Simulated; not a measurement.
# Zn4, PBE: a self-consistent calculation at fixed positions

Program: an electronic-structure code (development build), plane waves with its own PAW datasets. The cell is strained, with displaced atoms. It was generated, and needn't be a real material.

## Input

Lengths are in Å, energies in eV and positions fractional. Keys for the starting density, mixing and convergence are left out.

```yaml
crystal:
  lattice:
    - [3.957777, 2.289269, -0.007413]
    - [-1.314269, 2.280626, -0.001017]
    - [-0.005948, -0.005618, 4.948655]
  atoms:
    - { symbol: Zn, position: [0.16904, 0.516617, 0.257268] }
    - { symbol: Zn, position: [0.683881, 0.01563, 0.250816] }
    - { symbol: Zn, position: [0.32571, 0.028465, 0.754443] }
    - { symbol: Zn, position: [0.839203, 0.510547, 0.776373] }
kpoints:
  mp_grid: { grid: [4, 7, 4], shift: [0.0, 0.5, 0.5] }
magnetization:
  spin_polarized: false
scf:
  occupations: { method: cold, width: 0.0117 }
  lower_state_search: "off"
hamiltonian:
  pseudopotentials: { kind: paw }
  xc: pbe
basis:
  ecutwfc: 420
```

## Result

- Free energy: -13276.0210 eV per cell, -3319.0052 eV per atom (its zero depends on the PAW datasets)
- Energy extrapolated to zero smearing: -13276.0210 eV per cell
- Valence electrons: 48
- k-points at the start of the run: 56
- Spin: not polarised

Electrons near each atom are the smooth valence density's integral over a sphere (radii in Å: Zn 1.40). The spheres may overlap, only waves up to 11 Å⁻¹ are summed, and the values aren't ionic charges.

| Atom | Electrons |
|---|---|
| Zn 1 | 11.33 |
| Zn 2 | 11.33 |
| Zn 3 | 11.32 |
| Zn 4 | 11.35 |

Long-wave Fourier components of the smooth valence density, as its integral over the cell times exp(-iG·r), in electrons:

| h k l | d, Å | Re | Im |
|---|---|---|---|
| 0 0 1 | 4.949 | 1.47 | -0.13 |
| 1 0 0 | 4.572 | 1.59 | 0.00 |
| 1 0 -1 | 3.364 | -0.37 | 1.49 |
| 1 0 1 | 3.353 | 1.35 | 1.20 |
| 0 1 0 | 2.632 | -0.10 | -0.82 |
| 0 0 2 | 2.474 | -29.5 | 3.61 |
| 0 1 -1 | 2.325 | -1.54 | 0.03 |
| 0 1 1 | 2.323 | 0.16 | 0.00 |
| 2 0 0 | 2.286 | -15.6 | 0.88 |
| 1 1 0 | 2.283 | -13.4 | 1.87 |
| 1 -1 0 | 2.280 | -12.9 | -1.04 |
| 1 0 -2 | 2.179 | 0.17 | -0.99 |
| 1 0 2 | 2.173 | -1.93 | 1.56 |
| 2 0 -1 | 2.078 | 21.1 | 0.16 |

This state isn't known to be the ground state.
